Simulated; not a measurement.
# Ag4Ni2S4, PBE: a self-consistent calculation at fixed positions

Program: an electronic-structure code (development build), plane waves with its own PAW datasets. The cell is a known structure type with other elements put in, then strained and with its atoms displaced. It was generated, and needn't be a real material.

## Input

Lengths are in Å, energies in eV and positions fractional. Keys for the starting density, mixing and convergence are left out.

```yaml
crystal:
  lattice:
    - [3.750499, -0.023721, -0.020313]
    - [-0.047008, 7.388254, -0.01251]
    - [-1.8304, 0.001547, 5.865488]
  atoms:
    - { symbol: Ag, position: [0.61933, 0.17745, 0.400189] }
    - { symbol: Ag, position: [0.361008, 0.653457, 0.096491] }
    - { symbol: Ag, position: [0.362329, 0.825154, 0.602037] }
    - { symbol: Ag, position: [0.597912, 0.350462, 0.932976] }
    - { symbol: Ni, position: [0.014943, 0.009164, 0.981152] }
    - { symbol: Ni, position: [0.008431, 0.454721, 0.562094] }
    - { symbol: S, position: [0.152651, 0.37499, 0.232471] }
    - { symbol: S, position: [0.724542, 0.86624, 0.255465] }
    - { symbol: S, position: [0.739831, 0.630038, 0.678533] }
    - { symbol: S, position: [0.187619, 0.166754, 0.698917] }
kpoints:
  mp_grid: { grid: [5, 3, 3], shift: [0.0, 0.5, 0.5] }
magnetization:
  spin_polarized: false
scf:
  occupations: { method: fermi_dirac }
  lower_state_search: "off"
hamiltonian:
  pseudopotentials: { kind: paw }
  xc: pbe
basis:
  ecutwfc: 420
```

## Result

- Free energy: -45645.4866 eV per cell, -4564.5487 eV per atom (its zero depends on the PAW datasets)
- Energy extrapolated to zero smearing: -45645.3333 eV per cell
- Valence electrons: 136
- k-points at the start of the run: 23
- Spin: not polarised

Electrons near each atom are the smooth valence density's integral over a sphere (radii in Å: Ag 1.40, Ni 1.38, S 1.32). The spheres may overlap, only waves up to 11 Å⁻¹ are summed, and the values aren't ionic charges.

| Atom | Electrons |
|---|---|
| Ag 1 | 18.34 |
| Ag 2 | 18.36 |
| Ag 3 | 18.41 |
| Ag 4 | 18.36 |
| Ni 5 | 17.23 |
| Ni 6 | 18.15 |
| S 7 | 5.59 |
| S 8 | 5.55 |
| S 9 | 6.10 |
| S 10 | 5.63 |

Long-wave Fourier components of the smooth valence density, as its integral over the cell times exp(-iG·r), in electrons:

| h k l | d, Å | Re | Im |
|---|---|---|---|
| 0 1 0 | 7.388 | -5.19 | -6.17 |
| 0 0 1 | 5.856 | -0.03 | 4.96 |
| 0 1 -1 | 4.597 | 4.09 | 4.66 |
| 0 1 1 | 4.581 | 1.27 | -0.97 |
| 0 2 0 | 3.694 | -1.70 | 7.18 |
| 1 0 0 | 3.574 | -8.37 | -5.00 |
| 1 0 -1 | 3.569 | -4.91 | -10.2 |
| 1 -1 0 | 3.234 | -20.3 | 4.93 |
| 1 -1 -1 | 3.228 | 28.4 | -4.47 |
| 1 1 0 | 3.201 | 25.6 | -4.22 |
| 1 1 -1 | 3.200 | 22.7 | 8.23 |
| 0 2 -1 | 3.129 | 25.1 | -11.1 |
| 0 2 1 | 3.119 | -8.05 | 0.90 |
| 0 0 2 | 2.928 | 34.0 | -12.5 |

This state isn't known to be the ground state.
